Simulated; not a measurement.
# Ni4Sc2, revPBE +U: a self-consistent calculation at fixed positions

Program: an electronic-structure code (development build), plane waves with its own PAW datasets. The cell matches entry 1523497 of the Crystallography Open Database, at 0.966 times its volume per atom.

## Input

Lengths are in Å, energies in eV and positions fractional. Keys for the starting density, mixing and convergence are left out.

```yaml
crystal:
  lattice:
    - [0.0, 3.42278915, 3.42278915]
    - [3.42278915, 0.0, 3.42278915]
    - [3.42278915, 3.42278915, 0.0]
  atoms:
    - { symbol: Ni, position: [0.625, 0.625, 0.625], spin: 2, spin_axis: [0.30568, 0.30054, -0.90346] }
    - { symbol: Ni, position: [0.125, 0.625, 0.625], spin: 2, spin_axis: [0.83765, 0.52703, -0.1435] }
    - { symbol: Ni, position: [0.625, 0.625, 0.125], spin: 2, spin_axis: [0.64714, 0.20397, -0.73458] }
    - { symbol: Ni, position: [0.625, 0.125, 0.625], spin: 2, spin_axis: [0.75074, 0.55943, -0.35132] }
    - { symbol: Sc, position: [0.0, 0.0, 0.0] }
    - { symbol: Sc, position: [0.25, 0.25, 0.25] }
kpoints:
  mp_grid: { grid: [5, 5, 5], shift: [0.0, 0.0, 0.0] }
magnetization:
  noncollinear: true
  spin_orbit: false
scf:
  occupations: { method: fermi_dirac }
hamiltonian:
  pseudopotentials: { kind: paw }
  xc: revpbe
  hubbard:
    projectors: all-electron-ortho-atomic
    sites: [{ species: Ni, l: d, u: 7.52, j: 0.41 }]
basis:
  ecutwfc: 420
```

## Result

- Free energy: -27641.0697 eV per cell, -4606.8450 eV per atom (its zero depends on the PAW datasets)
- Energy extrapolated to zero smearing: -27641.0223 eV per cell
- Valence electrons: 94
- k-points at the start of the run: 63
- Spin: spinor wavefunctions, with every site's spin moment under 0.01 μB

Electrons near each atom are the smooth valence density's integral over a sphere (radii in Å: Ni 1.38, Sc 1.40). The spheres may overlap, only waves up to 11 Å⁻¹ are summed, and the values aren't ionic charges.

| Atom | Electrons |
|---|---|
| Ni 1 | 18.04 |
| Ni 2 | 18.04 |
| Ni 3 | 18.04 |
| Ni 4 | 18.04 |
| Sc 5 | 9.64 |
| Sc 6 | 9.64 |

Eigenvalues of the Hubbard occupation matrices (spin and orbital together):

- Ni 1 3d: 0.89 0.89 0.89 0.89 0.92 0.92 0.93 0.93 0.93 0.93
- Ni 2 3d: 0.89 0.89 0.89 0.89 0.92 0.92 0.93 0.93 0.93 0.93
- Ni 3 3d: 0.89 0.89 0.89 0.89 0.92 0.92 0.93 0.93 0.93 0.93
- Ni 4 3d: 0.89 0.89 0.89 0.89 0.92 0.92 0.93 0.93 0.93 0.93

Long-wave Fourier components of the smooth valence density, as its integral over the cell times exp(-iG·r), in electrons:

| h k l | d, Å | Re | Im |
|---|---|---|---|
| 0 0 1 | 3.952 | -14.0 | 14.0 |
| 0 1 0 | 3.952 | -14.0 | 14.0 |
| 1 0 0 | 3.952 | -14.0 | 14.0 |
| 1 1 1 | 3.952 | -14.0 | -14.0 |
| 0 1 -1 | 2.420 | 10.2 | 0.00 |
| 1 0 -1 | 2.420 | 10.2 | 0.00 |
| 1 1 2 | 2.420 | 10.2 | 0.00 |
| 1 2 1 | 2.420 | 10.2 | 0.00 |
| 1 -1 0 | 2.420 | 10.2 | 0.00 |
| 2 1 1 | 2.420 | 10.2 | 0.00 |
| 0 1 2 | 2.064 | 19.6 | 19.6 |
| 0 2 1 | 2.064 | 19.6 | 19.6 |
| 1 0 2 | 2.064 | 19.6 | 19.6 |
| 1 1 -1 | 2.064 | 19.6 | -19.6 |

This state isn't known to be the ground state.
